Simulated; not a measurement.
# B2Co3Hf, PBEsol: a self-consistent calculation at fixed positions

Program: an electronic-structure code (development build), plane waves with its own PAW datasets. The cell is strained, with displaced atoms. It was generated, and needn't be a real material.

## Input

Lengths are in Å, energies in eV and positions fractional. Keys for the starting density, mixing and convergence are left out.

```yaml
crystal:
  lattice:
    - [2.349858, 4.150835, 0.015426]
    - [-2.430349, 4.197307, 0.068422]
    - [-0.033243, 0.030366, 3.016906]
  atoms:
    - { symbol: B, position: [0.310985, 0.325455, 0.952619] }
    - { symbol: B, position: [0.66809, 0.665279, 0.992569] }
    - { symbol: Co, position: [0.488562, 0.481279, 0.468113] }
    - { symbol: Co, position: [0.484355, 0.016461, 0.429239] }
    - { symbol: Co, position: [0.028993, 0.443726, 0.414791] }
    - { symbol: Hf, position: [0.95852, 0.011493, 0.972] }
kpoints:
  mp_grid: { grid: [5, 4, 6], shift: [0.5, 0.0, 0.5] }
magnetization:
  spin_polarized: false
scf:
  occupations: { method: fermi_dirac }
  lower_state_search: "off"
hamiltonian:
  pseudopotentials: { kind: paw }
  xc: pbesol
basis:
  ecutwfc: 420
```

## Result

- Free energy: -31184.9228 eV per cell, -5197.4871 eV per atom (its zero depends on the PAW datasets)
- Energy extrapolated to zero smearing: -31184.8663 eV per cell
- Valence electrons: 83
- k-points at the start of the run: 60
- Spin: not polarised

Electrons near each atom are the smooth valence density's integral over a sphere (radii in Å: B 1.15, Co 1.39, Hf 1.40). The spheres may overlap, only waves up to 11 Å⁻¹ are summed, and the values aren't ionic charges.

| Atom | Electrons |
|---|---|
| B 1 | 3.57 |
| B 2 | 3.05 |
| Co 3 | 17.62 |
| Co 4 | 17.91 |
| Co 5 | 18.04 |
| Hf 6 | 24.11 |

Long-wave Fourier components of the smooth valence density, as its integral over the cell times exp(-iG·r), in electrons:

| h k l | d, Å | Re | Im |
|---|---|---|---|
| 0 1 0 | 4.181 | 5.21 | -9.80 |
| 1 1 0 | 4.173 | 3.54 | 4.02 |
| 1 0 0 | 4.113 | 3.67 | 0.14 |
| 0 0 1 | 3.016 | -14.8 | -11.0 |
| 0 1 1 | 2.480 | 21.4 | 9.92 |
| 1 1 1 | 2.468 | 21.0 | 12.9 |
| 1 0 -1 | 2.443 | 26.9 | 3.49 |
| 1 2 0 | 2.424 | 4.38 | 5.34 |
| 1 0 1 | 2.422 | 22.6 | 10.9 |
| 1 1 -1 | 2.422 | 23.1 | -8.46 |
| 0 1 -1 | 2.413 | 25.6 | -0.61 |
| 1 -1 0 | 2.389 | 6.20 | 7.77 |
| 2 1 0 | 2.385 | 4.05 | 4.90 |
| 0 2 0 | 2.091 | 38.7 | 4.88 |

This state isn't known to be the ground state.
